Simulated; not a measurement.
# Si2Cu4Co2Se8, r2SCAN: a self-consistent calculation at fixed positions

Program: an electronic-structure code (development build), plane waves with its own PAW datasets. The cell is a known structure type with other elements put in, at an estimated volume. It was generated, and needn't be a real material.

## Input

Lengths are in Å, energies in eV and positions fractional. Keys for the starting density, mixing and convergence are left out.

```yaml
crystal:
  lattice:
    - [7.763959, 0.0, 0.0]
    - [0.0, 6.635437, 0.0]
    - [0.0, 0.0, 6.35233]
  atoms:
    - { symbol: Si, position: [0.0, 0.3233, 0.0018] }
    - { symbol: Si, position: [0.5, 0.6767, 0.5018] }
    - { symbol: Cu, position: [0.25326, 0.17867, 0.4933], spin: 1.0 }
    - { symbol: Cu, position: [0.24674, 0.82133, 0.9933], spin: 1.0 }
    - { symbol: Cu, position: [0.74674, 0.17867, 0.4933], spin: 1.0 }
    - { symbol: Cu, position: [0.75326, 0.82133, 0.9933], spin: 1.0 }
    - { symbol: Co, position: [0.0, 0.6538, 0.505], spin: -3.0 }
    - { symbol: Co, position: [0.5, 0.3462, 0.005], spin: -3.0 }
    - { symbol: Se, position: [0.23096, 0.16073, 0.12308] }
    - { symbol: Se, position: [0.26904, 0.83927, 0.62308] }
    - { symbol: Se, position: [0.76904, 0.16073, 0.12308] }
    - { symbol: Se, position: [0.73096, 0.83927, 0.62308] }
    - { symbol: Se, position: [0.0, 0.30609, 0.65144] }
    - { symbol: Se, position: [0.5, 0.69391, 0.15144] }
    - { symbol: Se, position: [0.0, 0.64227, 0.1092] }
    - { symbol: Se, position: [0.5, 0.35773, 0.6092] }
kpoints:
  mp_grid: { grid: [3, 3, 3], shift: [0.0, 0.0, 0.5] }
magnetization:
  spin_polarized: true
scf:
  occupations: { method: cold, width: 0.093 }
hamiltonian:
  pseudopotentials: { kind: paw }
  xc: r2scan
basis:
  ecutwfc: 500
```

## Result

- Free energy: -81896.3673 eV per cell, -5118.5230 eV per atom (its zero depends on the PAW datasets)
- Energy extrapolated to zero smearing: -81896.3673 eV per cell
- Valence electrons: 246
- k-points at the start of the run: 8
- Spin: collinear

Electrons near each atom are the smooth valence density's integral over a sphere (radii in Å: Si 1.40, Cu 1.40, Co 1.39, Se 1.40). The spheres may overlap, only waves up to 11 Å⁻¹ are summed, and the values aren't ionic charges. The spin moments are the program's own, from other spheres that don't overlap.

| Atom | Electrons | Spin moment, μB |
|---|---|---|
| Si 1 | 3.89 | -0.01 |
| Si 2 | 3.89 | -0.01 |
| Cu 3 | 18.71 | -0.07 |
| Cu 4 | 18.71 | -0.07 |
| Cu 5 | 18.71 | -0.07 |
| Cu 6 | 18.71 | -0.07 |
| Co 7 | 16.12 | -2.40 |
| Co 8 | 16.12 | -2.40 |
| Se 9 | 15.32 | -0.04 |
| Se 10 | 15.32 | -0.04 |
| Se 11 | 15.32 | -0.04 |
| Se 12 | 15.32 | -0.04 |
| Se 13 | 15.35 | -0.05 |
| Se 14 | 15.35 | -0.05 |
| Se 15 | 15.33 | -0.04 |
| Se 16 | 15.33 | -0.04 |

Long-wave Fourier components of the smooth valence density, as its integral over the cell times exp(-iG·r), in electrons:

| h k l | d, Å | Re | Im |
|---|---|---|---|
| 0 1 0 | 6.635 | 13.1 | 0.00 |
| 1 1 0 | 5.044 | 0.00 | 11.6 |
| 1 -1 0 | 5.044 | 0.00 | -11.6 |
| 1 0 1 | 4.916 | -13.7 | 1.31 |
| 1 0 -1 | 4.916 | -13.7 | -1.31 |
| 0 1 1 | 4.589 | -1.29 | 30.8 |
| 0 1 -1 | 4.589 | 1.29 | 30.8 |
| 1 1 1 | 3.950 | 9.98 | 0.19 |
| 1 1 -1 | 3.950 | 9.98 | -0.19 |
| 1 -1 1 | 3.950 | 9.98 | 0.19 |
| 1 -1 -1 | 3.950 | 9.98 | -0.19 |
| 2 0 0 | 3.882 | -31.7 | 0.00 |
| 2 1 0 | 3.351 | -89.3 | 0.00 |
| 2 -1 0 | 3.351 | -89.3 | 0.00 |

This state isn't known to be the ground state.
